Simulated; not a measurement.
# Cs4O8Li2V2, a composed functional: a self-consistent calculation at fixed positions

Program: an electronic-structure code (development build), plane waves with its own PAW datasets. The cell matches entry 1536671 of the Crystallography Open Database, at 1.045 times its volume per atom.

## Input

Lengths are in Å, energies in eV and positions fractional. Keys for the starting density, mixing and convergence are left out.

```yaml
crystal:
  lattice:
    - [6.196087, 0.0, 0.0]
    - [3.098043, -6.204206, 0.0]
    - [0.0, 0.0, -8.276673]
  atoms:
    - { symbol: Cs, position: [0.3936, 0.2128, 0.0489] }
    - { symbol: Cs, position: [0.6064, 0.7872, 0.5489] }
    - { symbol: O, position: [0.3626, 0.2748, 0.4132] }
    - { symbol: O, position: [0.6374, 0.7252, 0.9132] }
    - { symbol: O, position: [0.1024, 0.323, 0.7118] }
    - { symbol: O, position: [0.8976, 0.677, 0.2118] }
    - { symbol: O, position: [0.5746, 0.323, 0.7118] }
    - { symbol: O, position: [0.4254, 0.677, 0.2118] }
    - { symbol: Li, position: [0.8011, 0.3978, 0.8191] }
    - { symbol: Li, position: [0.1989, 0.6022, 0.3191] }
    - { symbol: Cs, position: [0.9317, 0.1366, 0.4074] }
    - { symbol: Cs, position: [0.0683, 0.8634, 0.9074] }
    - { symbol: O, position: [0.1617, 0.6766, 0.5609] }
    - { symbol: O, position: [0.8383, 0.3234, 0.0609] }
    - { symbol: V, position: [0.302, 0.396, 0.6059] }
    - { symbol: V, position: [0.698, 0.604, 0.1059] }
kpoints:
  mp_grid: { grid: [3, 3, 2], shift: [0.0, 0.5, 0.0] }
magnetization:
  spin_polarized: false
scf:
  occupations: { method: fermi_dirac }
  lower_state_search: "off"
hamiltonian:
  pseudopotentials: { kind: paw }
  xc: { exchange: pbe, correlation: pbe }
basis:
  ecutwfc: 420
```

## Result

- Free energy: -33472.9586 eV per cell, -2092.0599 eV per atom (its zero depends on the PAW datasets)
- Energy extrapolated to zero smearing: -33472.9586 eV per cell
- Valence electrons: 116
- k-points at the start of the run: 8
- Spin: not polarised

Electrons near each atom are the smooth valence density's integral over a sphere (radii in Å: Cs 1.40, O 0.95, Li 1.40, V 1.40). The spheres may overlap, only waves up to 11 Å⁻¹ are summed, and the values aren't ionic charges.

| Atom | Electrons |
|---|---|
| Cs 1 | 6.70 |
| Cs 2 | 6.70 |
| O 3 | 5.64 |
| O 4 | 5.64 |
| O 5 | 5.65 |
| O 6 | 5.65 |
| O 7 | 5.65 |
| O 8 | 5.65 |
| Li 9 | 3.48 |
| Li 10 | 3.48 |
| Cs 11 | 6.70 |
| Cs 12 | 6.70 |
| O 13 | 5.64 |
| O 14 | 5.64 |
| V 15 | 14.17 |
| V 16 | 14.17 |

Long-wave Fourier components of the smooth valence density, as its integral over the cell times exp(-iG·r), in electrons:

| h k l | d, Å | Re | Im |
|---|---|---|---|
| 0 1 0 | 6.204 | -27.2 | 0.00 |
| 1 0 0 | 5.543 | -6.39 | 0.00 |
| 1 1 0 | 5.543 | -6.39 | 0.00 |
| 0 1 1 | 4.964 | 12.2 | 10.4 |
| 0 1 -1 | 4.964 | -12.2 | 10.4 |
| 1 0 1 | 4.606 | 9.23 | 23.1 |
| 1 0 -1 | 4.606 | -9.23 | 23.1 |
| 1 1 1 | 4.606 | -9.23 | -23.1 |
| 1 1 -1 | 4.606 | 9.23 | -23.1 |
| 0 0 2 | 4.138 | 7.39 | -20.1 |
| 0 1 2 | 3.443 | 6.06 | 20.6 |
| 0 1 -2 | 3.443 | 6.06 | -20.6 |
| 1 -1 0 | 3.440 | 17.1 | 0.00 |
| 1 2 0 | 3.440 | 17.1 | 0.00 |

This state isn't known to be the ground state.
